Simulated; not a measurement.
# Rh2Se4, PBE: a self-consistent calculation at fixed positions

Program: an electronic-structure code (development build), plane waves with its own PAW datasets. The cell is a known structure type with other elements put in, then strained and with its atoms displaced. It was generated, and needn't be a real material.

## Input

Lengths are in Å, energies in eV and positions fractional. Keys for the starting density, mixing and convergence are left out.

```yaml
crystal:
  lattice:
    - [-3.170165, 3.228941, 2.787231]
    - [3.340929, -3.172452, 2.917086]
    - [3.125123, 3.127411, -2.72304]
  atoms:
    - { symbol: Rh, position: [0.196206, 0.240061, 0.002933] }
    - { symbol: Rh, position: [0.806937, 0.812295, 0.106524] }
    - { symbol: Se, position: [0.644548, 0.153199, 0.827077] }
    - { symbol: Se, position: [0.162388, 0.360941, 0.507562] }
    - { symbol: Se, position: [0.371564, 0.926857, 0.222054] }
    - { symbol: Se, position: [0.847406, 0.703912, 0.484296] }
kpoints:
  mp_grid: { grid: [4, 4, 4], shift: [0.5, 0.5, 0.5] }
magnetization:
  spin_polarized: false
scf:
  occupations: { method: fermi_dirac }
  lower_state_search: "off"
hamiltonian:
  pseudopotentials: { kind: paw }
  xc: pbe
basis:
  ecutwfc: 420
```

## Result

- Free energy: -34681.0078 eV per cell, -5780.1680 eV per atom (its zero depends on the PAW datasets)
- Energy extrapolated to zero smearing: -34680.9323 eV per cell
- Valence electrons: 98
- k-points at the start of the run: 32
- Spin: not polarised

Electrons near each atom are the smooth valence density's integral over a sphere (radii in Å: Rh 1.40, Se 1.40). The spheres may overlap, only waves up to 11 Å⁻¹ are summed, and the values aren't ionic charges.

| Atom | Electrons |
|---|---|
| Rh 1 | 16.12 |
| Rh 2 | 16.40 |
| Se 3 | 14.77 |
| Se 4 | 14.85 |
| Se 5 | 14.83 |
| Se 6 | 15.08 |

Long-wave Fourier components of the smooth valence density, as its integral over the cell times exp(-iG·r), in electrons:

| h k l | d, Å | Re | Im |
|---|---|---|---|
| 1 -1 0 | 4.563 | 13.6 | 1.14 |
| 0 0 1 | 4.496 | 6.47 | -10.7 |
| 0 1 0 | 4.405 | 13.0 | -3.44 |
| 1 0 0 | 4.286 | 6.45 | 0.32 |
| 0 1 -1 | 4.199 | -1.86 | -1.93 |
| 1 0 -1 | 4.149 | -2.16 | 2.39 |
| 1 -1 -1 | 3.228 | 6.37 | 7.83 |
| 1 -1 1 | 3.177 | -2.29 | -6.72 |
| 1 1 -1 | 2.848 | 19.9 | -11.6 |
| 1 -2 0 | 2.629 | -31.4 | -13.9 |
| 0 1 1 | 2.623 | 34.8 | -13.4 |
| 1 0 1 | 2.584 | -16.1 | -0.41 |
| 1 -2 1 | 2.570 | 18.0 | 9.01 |
| 2 -1 0 | 2.553 | 37.5 | 5.46 |

This state isn't known to be the ground state.
